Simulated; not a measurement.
# Ir4O8, PBE: a self-consistent calculation at fixed positions

Program: an electronic-structure code (development build), plane waves with its own PAW datasets. The cell is strained, with displaced atoms. It was generated, and needn't be a real material.

## Input

Lengths are in Å, energies in eV and positions fractional. Keys for the starting density, mixing and convergence are left out.

```yaml
crystal:
  lattice:
    - [4.531112, 0.023637, -0.024327]
    - [0.006625, 4.515416, 3.190464]
    - [-0.04065, -4.57594, 3.277009]
  atoms:
    - { symbol: Ir, position: [0.013571, 0.993619, 0.011446] }
    - { symbol: Ir, position: [0.990092, 0.507146, 0.518582] }
    - { symbol: Ir, position: [0.503291, 0.501636, 0.003656] }
    - { symbol: Ir, position: [0.50292, 0.997005, 0.500947] }
    - { symbol: O, position: [0.302304, 0.646375, 0.342953] }
    - { symbol: O, position: [0.312247, 0.155492, 0.853805] }
    - { symbol: O, position: [0.197704, 0.168842, 0.357175] }
    - { symbol: O, position: [0.201029, 0.657483, 0.852351] }
    - { symbol: O, position: [0.690733, 0.83165, 0.155781] }
    - { symbol: O, position: [0.690144, 0.337062, 0.662919] }
    - { symbol: O, position: [0.798417, 0.346124, 0.149464] }
    - { symbol: O, position: [0.801987, 0.855186, 0.666494] }
kpoints:
  mp_grid: { grid: [4, 4, 4], shift: [0.5, 0.0, 0.0] }
magnetization:
  spin_polarized: false
scf:
  occupations: { method: fermi_dirac }
  lower_state_search: "off"
hamiltonian:
  pseudopotentials: { kind: paw }
  xc: pbe
basis:
  ecutwfc: 420
```

## Result

- Free energy: -52269.9148 eV per cell, -4355.8262 eV per atom (its zero depends on the PAW datasets)
- Energy extrapolated to zero smearing: -52269.8097 eV per cell
- Valence electrons: 116
- k-points at the start of the run: 32
- Spin: not polarised

Electrons near each atom are the smooth valence density's integral over a sphere (radii in Å: Ir 1.40, O 0.95). The spheres may overlap, only waves up to 11 Å⁻¹ are summed, and the values aren't ionic charges.

| Atom | Electrons |
|---|---|
| Ir 1 | 16.28 |
| Ir 2 | 16.26 |
| Ir 3 | 16.62 |
| Ir 4 | 16.37 |
| O 5 | 5.69 |
| O 6 | 5.70 |
| O 7 | 5.71 |
| O 8 | 5.77 |
| O 9 | 5.74 |
| O 10 | 5.74 |
| O 11 | 5.70 |
| O 12 | 5.73 |

Long-wave Fourier components of the smooth valence density, as its integral over the cell times exp(-iG·r), in electrons:

| h k l | d, Å | Re | Im |
|---|---|---|---|
| 0 0 1 | 5.316 | 0.90 | 0.70 |
| 0 1 0 | 5.223 | -0.48 | 1.09 |
| 0 1 -1 | 4.545 | -0.79 | 1.26 |
| 1 0 0 | 4.531 | -1.03 | 0.16 |
| 1 0 -1 | 3.474 | 0.35 | -1.68 |
| 1 -1 0 | 3.427 | 0.14 | -1.80 |
| 1 0 1 | 3.424 | -0.91 | -0.49 |
| 1 1 0 | 3.418 | -0.07 | -0.26 |
| 0 1 1 | 3.233 | 0.01 | 0.12 |
| 1 1 -1 | 3.225 | 46.5 | 0.61 |
| 1 -1 1 | 3.192 | 44.9 | -4.10 |
| 0 1 -2 | 2.764 | -0.02 | -0.77 |
| 0 2 -1 | 2.724 | -0.09 | 0.35 |
| 0 0 2 | 2.658 | 23.0 | -2.99 |

This state isn't known to be the ground state.
